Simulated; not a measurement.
# Pr2Ge3Zn6, a composed functional: a self-consistent calculation at fixed positions

Program: an electronic-structure code (development build), plane waves with its own PAW datasets. The cell is disordered. It was generated, and needn't be a real material.

## Input

Lengths are in Å, energies in eV and positions fractional. Keys for the starting density, mixing and convergence are left out.

```yaml
crystal:
  lattice:
    - [6.205914, -0.006916, 0.444111]
    - [0.201213, 6.35995, 0.402575]
    - [0.245379, 0.073284, 5.953047]
  atoms:
    - { symbol: Pr, position: [0.210295, 0.323652, 0.524585] }
    - { symbol: Pr, position: [0.035202, 0.549424, 0.022764] }
    - { symbol: Ge, position: [0.944226, 0.058631, 0.256807] }
    - { symbol: Ge, position: [0.604246, 0.402878, 0.204308] }
    - { symbol: Ge, position: [0.579029, 0.989818, 0.473408] }
    - { symbol: Zn, position: [0.871128, 0.698678, 0.490102] }
    - { symbol: Zn, position: [0.537803, 0.597172, 0.764782] }
    - { symbol: Zn, position: [0.270699, 0.815668, 0.318987] }
    - { symbol: Zn, position: [0.267612, 0.906518, 0.772185] }
    - { symbol: Zn, position: [0.354433, 0.152967, 0.06162] }
    - { symbol: Zn, position: [0.666327, 0.88045, 0.024929] }
kpoints:
  mp_grid: { grid: [3, 3, 3], shift: [0.0, 0.0, 0.0] }
magnetization:
  spin_polarized: false
scf:
  occupations: { method: fermi_dirac }
  lower_state_search: "off"
hamiltonian:
  pseudopotentials: { kind: paw }
  xc: { exchange: { rpw86: 0.41, pbe: 0.59 }, correlation: vwn5 }
basis:
  ecutwfc: 420
```

## Result

- Free energy: -47271.3604 eV per cell, -4297.3964 eV per atom (its zero depends on the PAW datasets)
- Energy extrapolated to zero smearing: -47270.9037 eV per cell
- Valence electrons: 140
- k-points at the start of the run: 14
- Spin: not polarised

Electrons near each atom are the smooth valence density's integral over a sphere (radii in Å: Pr 1.40, Ge 1.40, Zn 1.40). The spheres may overlap, only waves up to 11 Å⁻¹ are summed, and the values aren't ionic charges.

| Atom | Electrons |
|---|---|
| Pr 1 | 10.54 |
| Pr 2 | 10.52 |
| Ge 3 | 13.02 |
| Ge 4 | 12.86 |
| Ge 5 | 13.04 |
| Zn 6 | 11.36 |
| Zn 7 | 11.20 |
| Zn 8 | 11.39 |
| Zn 9 | 11.39 |
| Zn 10 | 11.42 |
| Zn 11 | 11.24 |

Long-wave Fourier components of the smooth valence density, as the integral over the cell of the density times exp(-iG·r), in electrons:

| h k l | d, Å | Re | Im |
|---|---|---|---|
| 0 1 0 | 6.355 | 14.7 | 14.0 |
| 1 0 0 | 6.180 | -14.4 | -4.64 |
| 0 0 1 | 5.905 | -1.47 | -21.3 |
| 1 0 1 | 4.526 | 5.14 | -8.58 |
| 0 1 1 | 4.493 | -17.7 | -14.8 |
| 1 1 0 | 4.490 | -11.9 | -3.63 |
| 1 -1 0 | 4.373 | 3.62 | -8.07 |
| 0 1 -1 | 4.176 | 8.93 | 4.03 |
| 1 0 -1 | 4.052 | -14.6 | 7.46 |
| 1 1 1 | 3.825 | 14.1 | -14.4 |
| 1 -1 1 | 3.561 | -2.18 | -3.16 |
| 1 -1 -1 | 3.469 | 5.12 | -5.66 |
| 1 1 -1 | 3.367 | -9.76 | 7.36 |
| 0 2 0 | 3.177 | 13.2 | 6.67 |

This state isn't known to be the ground state. Spin polarisation was switched off, and a magnetic state may lie much lower.
